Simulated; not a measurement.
# K2SnBr6, revPBE: a self-consistent calculation at fixed positions

Program: an electronic-structure code (development build), plane waves with its own PAW datasets. The cell is a known structure type with other elements put in, then strained and with its atoms displaced. It was generated, and needn't be a real material.

## Input

Lengths are in Å, energies in eV and positions fractional. Keys for the starting density, mixing and convergence are left out.

```yaml
crystal:
  lattice:
    - [-0.195343, 5.127852, 5.133009]
    - [5.178522, -0.109567, 5.047233]
    - [5.091587, 4.955141, -0.022632]
  atoms:
    - { symbol: K, position: [0.249436, 0.247035, 0.250296] }
    - { symbol: K, position: [0.745573, 0.77103, 0.744891] }
    - { symbol: Sn, position: [0.001182, 0.002843, 0.999965] }
    - { symbol: Br, position: [0.754567, 0.24306, 0.239837] }
    - { symbol: Br, position: [0.240157, 0.756171, 0.26609] }
    - { symbol: Br, position: [0.24322, 0.761983, 0.757381] }
    - { symbol: Br, position: [0.739803, 0.236716, 0.770462] }
    - { symbol: Br, position: [0.253087, 0.246834, 0.750189] }
    - { symbol: Br, position: [0.768338, 0.759576, 0.258658] }
kpoints:
  mp_grid: { grid: [3, 3, 3], shift: [0.5, 0.0, 0.0] }
magnetization:
  spin_polarized: false
scf:
  occupations: { method: gaussian, width: 0.0164 }
  lower_state_search: "off"
hamiltonian:
  pseudopotentials: { kind: paw }
  xc: revpbe
basis:
  ecutwfc: 420
```

## Result

- Free energy: -25847.5569 eV per cell, -2871.9508 eV per atom (its zero depends on the PAW datasets)
- Energy extrapolated to zero smearing: -25847.5569 eV per cell
- Valence electrons: 74
- k-points at the start of the run: 14
- Spin: not polarised

Electrons near each atom are the smooth valence density's integral over a sphere (radii in Å: K 1.40, Sn 1.40, Br 1.40). The spheres may overlap, only waves up to 11 Å⁻¹ are summed, and the values aren't ionic charges.

| Atom | Electrons |
|---|---|
| K 1 | 7.79 |
| K 2 | 7.80 |
| Sn 3 | 12.44 |
| Br 4 | 6.17 |
| Br 5 | 6.15 |
| Br 6 | 6.16 |
| Br 7 | 6.17 |
| Br 8 | 6.15 |
| Br 9 | 6.21 |

Long-wave Fourier components of the smooth valence density, as its integral over the cell times exp(-iG·r), in electrons:

| h k l | d, Å | Re | Im |
|---|---|---|---|
| 1 0 0 | 6.110 | 12.6 | -0.12 |
| 0 1 0 | 5.977 | 14.7 | -0.26 |
| 0 0 1 | 5.845 | 11.9 | -0.05 |
| 1 1 1 | 5.813 | 12.6 | -0.43 |
| 0 1 1 | 5.226 | 7.63 | -1.01 |
| 1 1 0 | 5.100 | 7.56 | 1.99 |
| 1 0 1 | 5.090 | 7.39 | -0.80 |
| 1 -1 0 | 3.750 | 13.2 | 0.07 |
| 1 0 -1 | 3.688 | 13.0 | 1.62 |
| 2 1 1 | 3.624 | 13.3 | 0.75 |
| 1 2 1 | 3.613 | 13.2 | -0.26 |
| 0 1 -1 | 3.582 | 13.0 | -2.29 |
| 1 1 2 | 3.551 | 13.0 | -0.36 |
| 1 -1 -1 | 3.208 | 8.47 | 0.18 |

This state isn't known to be the ground state.
